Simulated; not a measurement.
# I2Br4Cs2Li, revPBE: a self-consistent calculation at fixed positions

Program: an electronic-structure code (development build), plane waves with its own PAW datasets. The cell is a known structure type with other elements put in, at an estimated volume. It was generated, and needn't be a real material.

## Input

Lengths are in Å, energies in eV and positions fractional. Keys for the starting density, mixing and convergence are left out.

```yaml
crystal:
  lattice:
    - [-4.184621, 4.184621, 4.618416]
    - [4.184621, -4.184621, 4.618416]
    - [4.184621, 4.184621, -4.618416]
  atoms:
    - { symbol: I, position: [0.34743, 0.34743, 0.0] }
    - { symbol: I, position: [0.65257, 0.65257, 0.0] }
    - { symbol: Br, position: [0.1997, 0.1997, 0.3994] }
    - { symbol: Br, position: [0.1997, 0.8003, 0.0] }
    - { symbol: Br, position: [0.8003, 0.8003, 0.6006] }
    - { symbol: Br, position: [0.8003, 0.1997, 0.0] }
    - { symbol: Cs, position: [0.75, 0.25, 0.5] }
    - { symbol: Cs, position: [0.25, 0.75, 0.5] }
    - { symbol: Li, position: [0.0, 0.0, 0.0] }
kpoints:
  mp_grid: { grid: [3, 3, 3], shift: [0.5, 0.5, 0.5] }
magnetization:
  spin_polarized: false
scf:
  occupations: { method: fermi_dirac }
  lower_state_search: "off"
hamiltonian:
  pseudopotentials: { kind: paw }
  xc: revpbe
basis:
  ecutwfc: 420
```

## Result

- Free energy: -37758.4110 eV per cell, -4195.3790 eV per atom (its zero depends on the PAW datasets)
- Energy extrapolated to zero smearing: -37758.2838 eV per cell
- Valence electrons: 83
- k-points at the start of the run: 6
- Spin: not polarised

Electrons near each atom are the smooth valence density's integral over a sphere (radii in Å: I 1.40, Br 1.40, Cs 1.40, Li 1.40). The spheres may overlap, only waves up to 11 Å⁻¹ are summed, and the values aren't ionic charges.

| Atom | Electrons |
|---|---|
| I 1 | 14.97 |
| I 2 | 14.97 |
| Br 3 | 6.06 |
| Br 4 | 6.06 |
| Br 5 | 6.06 |
| Br 6 | 6.06 |
| Cs 7 | 6.70 |
| Cs 8 | 6.70 |
| Li 9 | 3.20 |

Long-wave Fourier components of the smooth valence density, as its integral over the cell times exp(-iG·r), in electrons:

| h k l | d, Å | Re | Im |
|---|---|---|---|
| 0 1 0 | 6.202 | -7.23 | 0.00 |
| 0 1 -1 | 6.202 | -7.23 | 0.00 |
| 1 0 0 | 6.202 | -7.23 | 0.00 |
| 1 0 -1 | 6.202 | -7.23 | 0.00 |
| 0 0 1 | 5.918 | 20.7 | 0.00 |
| 1 -1 0 | 5.918 | 20.7 | 0.00 |
| 1 1 -1 | 4.618 | 2.05 | 0.00 |
| 1 -1 1 | 4.185 | 22.4 | 0.00 |
| 1 -1 -1 | 4.185 | 22.4 | 0.00 |
| 0 2 -1 | 3.641 | 3.94 | 0.00 |
| 1 1 0 | 3.641 | 3.94 | 0.00 |
| 1 1 -2 | 3.641 | 3.94 | 0.00 |
| 2 0 -1 | 3.641 | 3.94 | 0.00 |
| 0 1 1 | 3.469 | -14.6 | 0.00 |

This state isn't known to be the ground state.
